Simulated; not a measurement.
# Ca2Ir2O6, a composed functional: a self-consistent calculation at fixed positions

Program: an electronic-structure code (development build), plane waves with its own PAW datasets. The cell matches entry 2241059 of the Crystallography Open Database, at 0.995 times its volume per atom.

## Input

Lengths are in Å, energies in eV and positions fractional. Keys for the starting density, mixing and convergence are left out.

```yaml
crystal:
  lattice:
    - [1.57041918, 4.9254646, 0.0]
    - [1.57041918, -4.9254646, 0.0]
    - [0.0, 0.0, -7.28852974]
  atoms:
    - { symbol: Ca, position: [0.7502, 0.2498, 0.75] }
    - { symbol: Ca, position: [0.2498, 0.7502, 0.25] }
    - { symbol: Ir, position: [0.0, 0.0, 0.0] }
    - { symbol: Ir, position: [0.0, 0.0, 0.5] }
    - { symbol: O, position: [0.0756, 0.9244, 0.75] }
    - { symbol: O, position: [0.9244, 0.0756, 0.25] }
    - { symbol: O, position: [0.3724, 0.6276, 0.5505] }
    - { symbol: O, position: [0.6276, 0.3724, 0.0505] }
    - { symbol: O, position: [0.6276, 0.3724, 0.4495] }
    - { symbol: O, position: [0.3724, 0.6276, 0.9495] }
kpoints:
  mp_grid: { grid: [6, 6, 3], shift: [0.5, 0.5, 0.5] }
magnetization:
  spin_polarized: false
scf:
  occupations: { method: fermi_dirac }
  lower_state_search: "off"
hamiltonian:
  pseudopotentials: { kind: paw }
  xc: { exchange: { pbe: 0.4, slater: 0.6 }, correlation: lyp }
basis:
  ecutwfc: 420
```

## Result

- Free energy: -30306.1063 eV per cell, -3030.6106 eV per atom (its zero depends on the PAW datasets)
- Energy extrapolated to zero smearing: -30306.0147 eV per cell
- Valence electrons: 90
- k-points at the start of the run: 24
- Spin: not polarised

Electrons near each atom are the smooth valence density's integral over a sphere (radii in Å: Ca 1.40, Ir 1.40, O 0.95). The spheres may overlap, only waves up to 11 Å⁻¹ are summed, and the values aren't ionic charges.

| Atom | Electrons |
|---|---|
| Ca 1 | 8.66 |
| Ca 2 | 8.66 |
| Ir 3 | 16.47 |
| Ir 4 | 16.47 |
| O 5 | 5.74 |
| O 6 | 5.74 |
| O 7 | 5.68 |
| O 8 | 5.68 |
| O 9 | 5.68 |
| O 10 | 5.68 |

Long-wave Fourier components of the smooth valence density, as its integral over the cell times exp(-iG·r), in electrons:

| h k l | d, Å | Re | Im |
|---|---|---|---|
| 1 -1 0 | 4.926 | 17.2 | 0.00 |
| 1 -1 1 | 4.081 | 1.86 | 0.00 |
| 1 -1 -1 | 4.081 | -1.86 | 0.00 |
| 0 0 2 | 3.644 | 15.8 | 0.00 |
| 0 1 0 | 2.992 | 15.0 | 0.00 |
| 1 0 0 | 2.992 | 15.0 | 0.00 |
| 1 -1 2 | 2.930 | 24.5 | 0.00 |
| 1 -1 -2 | 2.930 | 24.5 | 0.00 |
| 0 1 1 | 2.768 | 2.87 | 0.00 |
| 0 1 -1 | 2.768 | -2.87 | 0.00 |
| 1 0 1 | 2.768 | -2.87 | 0.00 |
| 1 0 -1 | 2.768 | 2.87 | 0.00 |
| 2 -2 0 | 2.463 | 7.20 | 0.00 |
| 2 -2 1 | 2.333 | 7.05 | 0.00 |

This state isn't known to be the ground state.
